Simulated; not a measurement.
# SrFeO2, PBE: a self-consistent calculation at fixed positions

Program: an electronic-structure code (development build), plane waves with its own PAW datasets. The cell is strained, with displaced atoms. It was generated, and needn't be a real material.

## Input

Lengths are in Å, energies in eV and positions fractional. Keys for the starting density, mixing and convergence are left out.

```yaml
crystal:
  lattice:
    - [4.132336, -0.102987, -0.011015]
    - [-0.102987, 3.964447, 0.000984]
    - [-0.00959, 0.000857, 3.510702]
  atoms:
    - { symbol: Sr, position: [0.465703, 0.514797, 0.487212] }
    - { symbol: Fe, position: [0.005434, 0.035764, 0.015943] }
    - { symbol: O, position: [0.482153, 0.999634, 0.95257] }
    - { symbol: O, position: [0.001488, 0.462888, 0.96926] }
kpoints:
  mp_grid: { grid: [4, 5, 5], shift: [0.5, 0.5, 0.0] }
magnetization:
  spin_polarized: false
scf:
  occupations: { method: fermi_dirac }
  lower_state_search: "off"
hamiltonian:
  pseudopotentials: { kind: paw }
  xc: pbe
basis:
  ecutwfc: 420
```

## Result

- Free energy: -9160.7224 eV per cell, -2290.1806 eV per atom (its zero depends on the PAW datasets)
- Energy extrapolated to zero smearing: -9160.6082 eV per cell
- Valence electrons: 38
- k-points at the start of the run: 50
- Spin: not polarised

Electrons near each atom are the smooth valence density's integral over a sphere (radii in Å: Sr 1.40, Fe 1.40, O 0.95). The spheres may overlap, only waves up to 11 Å⁻¹ are summed, and the values aren't ionic charges.

| Atom | Electrons |
|---|---|
| Sr 1 | 8.10 |
| Fe 2 | 16.19 |
| O 3 | 5.60 |
| O 4 | 5.69 |

Long-wave Fourier components of the smooth valence density, as its integral over the cell times exp(-iG·r), in electrons:

| h k l | d, Å | Re | Im |
|---|---|---|---|
| 1 0 0 | 4.128 | 6.91 | -2.46 |
| 0 1 0 | 3.961 | 6.69 | -3.50 |
| 0 0 1 | 3.511 | 16.1 | 0.71 |
| 1 -1 0 | 2.933 | 6.70 | 4.12 |
| 1 1 0 | 2.788 | 6.39 | -3.76 |
| 1 0 -1 | 2.682 | 14.5 | 1.18 |
| 1 0 1 | 2.667 | 14.5 | -1.17 |
| 0 1 1 | 2.627 | 13.9 | -3.88 |
| 0 1 -1 | 2.627 | 14.0 | -3.33 |
| 1 -1 -1 | 2.256 | -0.60 | 4.18 |
| 1 -1 1 | 2.247 | -0.16 | -1.49 |
| 1 1 -1 | 2.187 | -0.51 | -1.09 |
| 1 1 1 | 2.180 | -0.42 | -6.51 |
| 2 0 0 | 2.064 | 17.2 | 1.08 |

This state isn't known to be the ground state.
